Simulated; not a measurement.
# HfBeCs2F6, B3LYP5: a self-consistent calculation at fixed positions

Program: an electronic-structure code (development build), plane waves with its own PAW datasets. The cell is a known structure type with other elements put in, at an estimated volume. It was generated, and needn't be a real material.

## Input

Lengths are in Å, energies in eV and positions fractional. Keys for the starting density, mixing and convergence are left out.

```yaml
crystal:
  lattice:
    - [0.0, 4.403911, 4.403911]
    - [4.403911, 0.0, 4.403911]
    - [4.403911, 4.403911, 0.0]
  atoms:
    - { symbol: Hf, position: [0.0, 0.0, 0.0] }
    - { symbol: Be, position: [0.5, 0.5, 0.5] }
    - { symbol: Cs, position: [0.25, 0.25, 0.25] }
    - { symbol: Cs, position: [0.75, 0.75, 0.75] }
    - { symbol: F, position: [0.213, 0.213, 0.787] }
    - { symbol: F, position: [0.787, 0.787, 0.213] }
    - { symbol: F, position: [0.787, 0.213, 0.213] }
    - { symbol: F, position: [0.213, 0.787, 0.787] }
    - { symbol: F, position: [0.213, 0.787, 0.213] }
    - { symbol: F, position: [0.787, 0.213, 0.787] }
kpoints:
  mp_grid: { grid: [2, 2, 2], shift: [0, 0, 0] }
magnetization:
  spin_polarized: false
scf:
  occupations: { method: fermi_dirac }
hamiltonian:
  pseudopotentials: { kind: paw }
  xc: b3lyp5
basis:
  ecutwfc: 420
```

## Result

The hybrid ran on the mesh above. Its free energy and density were then corrected to a 4×4×4 mesh, by adding the change that a BLYP run showed between the two meshes.

- Free energy: -32048.4750 eV per cell, -3204.8475 eV per atom (its zero depends on the PAW datasets)
- Valence electrons: 88
- k-points at the start of the run: 3
- Spin: not polarised

Electrons near each atom are the smooth valence density's integral over a sphere (radii in Å: Hf 1.40, Be 1.31, Cs 1.40, F 0.96). The spheres may overlap, only waves up to 11 Å⁻¹ are summed, and the values aren't ionic charges.

| Atom | Electrons |
|---|---|
| Hf 1 | 25.76 |
| Be 2 | 1.25 |
| Cs 3 | 6.71 |
| Cs 4 | 6.71 |
| F 5 | 6.85 |
| F 6 | 6.85 |
| F 7 | 6.85 |
| F 8 | 6.85 |
| F 9 | 6.85 |
| F 10 | 6.85 |

Long-wave Fourier components of the smooth valence density, as its integral over the cell times exp(-iG·r), in electrons:

| h k l | d, Å | Re | Im |
|---|---|---|---|
| 0 0 1 | 5.085 | 29.5 | 0.00 |
| 0 1 0 | 5.085 | 29.5 | 0.00 |
| 1 0 0 | 5.085 | 29.5 | 0.00 |
| 1 1 1 | 5.085 | 29.5 | 0.00 |
| 0 1 1 | 4.404 | 25.6 | 0.00 |
| 1 0 1 | 4.404 | 25.6 | 0.00 |
| 1 1 0 | 4.404 | 25.6 | 0.00 |
| 0 1 -1 | 3.114 | 15.9 | 0.00 |
| 1 0 -1 | 3.114 | 15.9 | 0.00 |
| 1 1 2 | 3.114 | 15.9 | 0.00 |
| 1 2 1 | 3.114 | 15.9 | 0.00 |
| 1 -1 0 | 3.114 | 15.9 | 0.00 |
| 2 1 1 | 3.114 | 15.9 | 0.00 |
| 0 1 2 | 2.656 | 13.8 | 0.00 |

This state isn't known to be the ground state.
